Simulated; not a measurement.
# O10RbNb3Sr2, r2SCAN +U: a self-consistent calculation at fixed positions

Program: an electronic-structure code (development build), plane waves with its own PAW datasets. The cell is strained, with displaced atoms. It was generated, and needn't be a real material.

## Input

Lengths are in Å, energies in eV and positions fractional. Keys for the starting density, mixing and convergence are left out.

```yaml
crystal:
  lattice:
    - [4.06013881, 0.04090755, 0.02162821]
    - [0.04090755, 3.94067524, -0.15375497]
    - [0.08481008, -0.602915, 15.72013727]
  atoms:
    - { symbol: O, position: [0.00663436, 0.50436356, 0.26562362] }
    - { symbol: O, position: [0.50610686, 0.00908747, 0.26446647] }
    - { symbol: O, position: [0.01068289, 0.50026054, 0.73394607] }
    - { symbol: O, position: [0.50046228, 0.00467386, 0.73474381] }
    - { symbol: O, position: [0.9967188, 0.00130121, 0.40245182] }
    - { symbol: O, position: [0.00057428, 0.9932649, 0.60041554] }
    - { symbol: Rb, position: [0.48995236, 0.50147527, 0.49978567] }
    - { symbol: O, position: [0.00599792, 0.49739872, 0.99860545] }
    - { symbol: O, position: [0.49176158, 0.98533122, 0.99847605] }
    - { symbol: Nb, position: [0.99596721, 0.00185271, 0.99992716] }
    - { symbol: Nb, position: [0.9988869, 0.99101155, 0.28993642] }
    - { symbol: Nb, position: [0.00172759, 0.99108398, 0.71098356] }
    - { symbol: Sr, position: [0.49521047, 0.50380362, 0.14701585] }
    - { symbol: Sr, position: [0.49920263, 0.49447151, 0.85040101] }
    - { symbol: O, position: [0.99925724, 0.00271513, 0.12962181] }
    - { symbol: O, position: [0.00508228, 0.00244102, 0.86899549] }
kpoints:
  mp_grid: { grid: [5, 5, 2], shift: [0.5, 0.0, 0.5] }
magnetization:
  spin_polarized: false
scf:
  occupations: { method: fermi_dirac }
  lower_state_search: "off"
hamiltonian:
  pseudopotentials: { kind: paw }
  xc: r2scan
  hubbard:
    projectors: all-electron-ortho-atomic
    sites: [{ species: Nb, l: d, u_eff: 3.72 }]
basis:
  ecutwfc: 500
```

## Result

- Free energy: -29775.2106 eV per cell, -1860.9507 eV per atom (its zero depends on the PAW datasets)
- Energy extrapolated to zero smearing: -29775.2106 eV per cell
- Valence electrons: 128
- k-points at the start of the run: 25
- Spin: not polarised

Electrons near each atom are the smooth valence density's integral over a sphere (radii in Å: O 0.95, Rb 1.40, Nb 1.40, Sr 1.40). The spheres may overlap, only waves up to 11 Å⁻¹ are summed, and the values aren't ionic charges.

| Atom | Electrons |
|---|---|
| O 1 | 5.81 |
| O 2 | 5.76 |
| O 3 | 5.81 |
| O 4 | 5.77 |
| O 5 | 5.75 |
| O 6 | 5.78 |
| Rb 7 | 7.43 |
| O 8 | 5.83 |
| O 9 | 5.78 |
| Nb 10 | 11.71 |
| Nb 11 | 11.93 |
| Nb 12 | 12.01 |
| Sr 13 | 7.98 |
| Sr 14 | 7.99 |
| O 15 | 5.70 |
| O 16 | 5.69 |

Eigenvalues of the Hubbard occupation matrices (for one spin):

- Nb 10 4d: 0.24 0.27 0.28 0.34 0.35
- Nb 11 4d: 0.21 0.29 0.29 0.32 0.36
- Nb 12 4d: 0.21 0.29 0.29 0.32 0.36

Long-wave Fourier components of the smooth valence density, as its integral over the cell times exp(-iG·r), in electrons:

| h k l | d, Å | Re | Im |
|---|---|---|---|
| 0 0 1 | 15.684 | 17.2 | 0.35 |
| 0 0 2 | 7.842 | -14.2 | 0.12 |
| 0 0 3 | 5.228 | 14.9 | -0.33 |
| 1 0 0 | 4.059 | 28.5 | -1.28 |
| 1 0 1 | 3.941 | 1.66 | -0.11 |
| 0 1 0 | 3.931 | 28.2 | 0.94 |
| 0 0 4 | 3.921 | 23.8 | 0.26 |
| 1 0 -1 | 3.918 | 0.53 | -0.23 |
| 0 1 -1 | 3.885 | 1.09 | -0.32 |
| 0 1 1 | 3.745 | 1.31 | -0.16 |
| 0 1 -2 | 3.629 | -5.71 | -0.13 |
| 1 0 2 | 3.623 | -5.27 | -0.07 |
| 1 0 -2 | 3.587 | -4.86 | -0.20 |
| 0 1 2 | 3.410 | -4.37 | -0.02 |

This state isn't known to be the ground state.
